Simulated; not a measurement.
# CaGe2, a composed functional: a self-consistent calculation at fixed positions

Program: an electronic-structure code (development build), plane waves with its own PAW datasets. The cell is a known structure type with other elements put in, at an estimated volume. It was generated, and needn't be a real material.

## Input

Lengths are in Å, energies in eV and positions fractional. Keys for the starting density, mixing and convergence are left out.

```yaml
crystal:
  lattice:
    - [3.91136, 0.0, 0.0]
    - [-1.95568, 3.38734, 0.0]
    - [0.0, 0.0, 5.282876]
  atoms:
    - { symbol: Ca, position: [0.0, 0.0, 0.0] }
    - { symbol: Ge, position: [0.3333, 0.6667, 0.4] }
    - { symbol: Ge, position: [0.6667, 0.3333, 0.6] }
kpoints:
  mp_grid: { grid: [4, 4, 2], shift: [0, 0, 0] }
magnetization:
  spin_polarized: false
scf:
  occupations: { method: fermi_dirac, width: 0.0153 }
hamiltonian:
  pseudopotentials: { kind: paw }
  xc: { exchange: pbesol, correlation: pbesol, exx: { coeff: 0.362 } }
basis:
  ecutwfc: 420
```

## Result

The hybrid ran on the mesh above. Its free energy and density were then corrected to a 5×5×4 mesh, by adding the change that a PBEsol run showed between the two meshes.

- Free energy: -10350.0856 eV per cell, -3450.0285 eV per atom (its zero depends on the PAW datasets)
- Valence electrons: 38
- k-points at the start of the run: 14
- Spin: not polarised

Electrons near each atom are the smooth valence density's integral over a sphere (radii in Å: Ca 1.40, Ge 1.40). The spheres may overlap, only waves up to 11 Å⁻¹ are summed, and the values aren't ionic charges.

| Atom | Electrons |
|---|---|
| Ca 1 | 8.41 |
| Ge 2 | 13.08 |
| Ge 3 | 13.08 |

Long-wave Fourier components of the smooth valence density, as its integral over the cell times exp(-iG·r), in electrons:

| h k l | d, Å | Re | Im |
|---|---|---|---|
| 0 0 1 | 5.283 | -11.9 | 0.00 |
| 0 1 0 | 3.387 | -4.34 | 0.00 |
| 1 0 0 | 3.387 | -4.34 | 0.00 |
| 1 -1 0 | 3.387 | -4.36 | 0.00 |
| 0 1 1 | 2.852 | 22.5 | 0.00 |
| 0 1 -1 | 2.852 | 3.25 | 0.00 |
| 1 0 1 | 2.852 | 3.25 | 0.00 |
| 1 0 -1 | 2.852 | 22.5 | 0.00 |
| 1 -1 1 | 2.852 | 22.6 | 0.00 |
| 1 -1 -1 | 2.852 | 3.25 | 0.00 |
| 0 0 2 | 2.641 | 10.4 | 0.00 |
| 0 1 2 | 2.083 | -10.7 | 0.00 |
| 0 1 -2 | 2.083 | 13.9 | 0.00 |
| 1 0 2 | 2.083 | 13.9 | 0.00 |

This state isn't known to be the ground state.
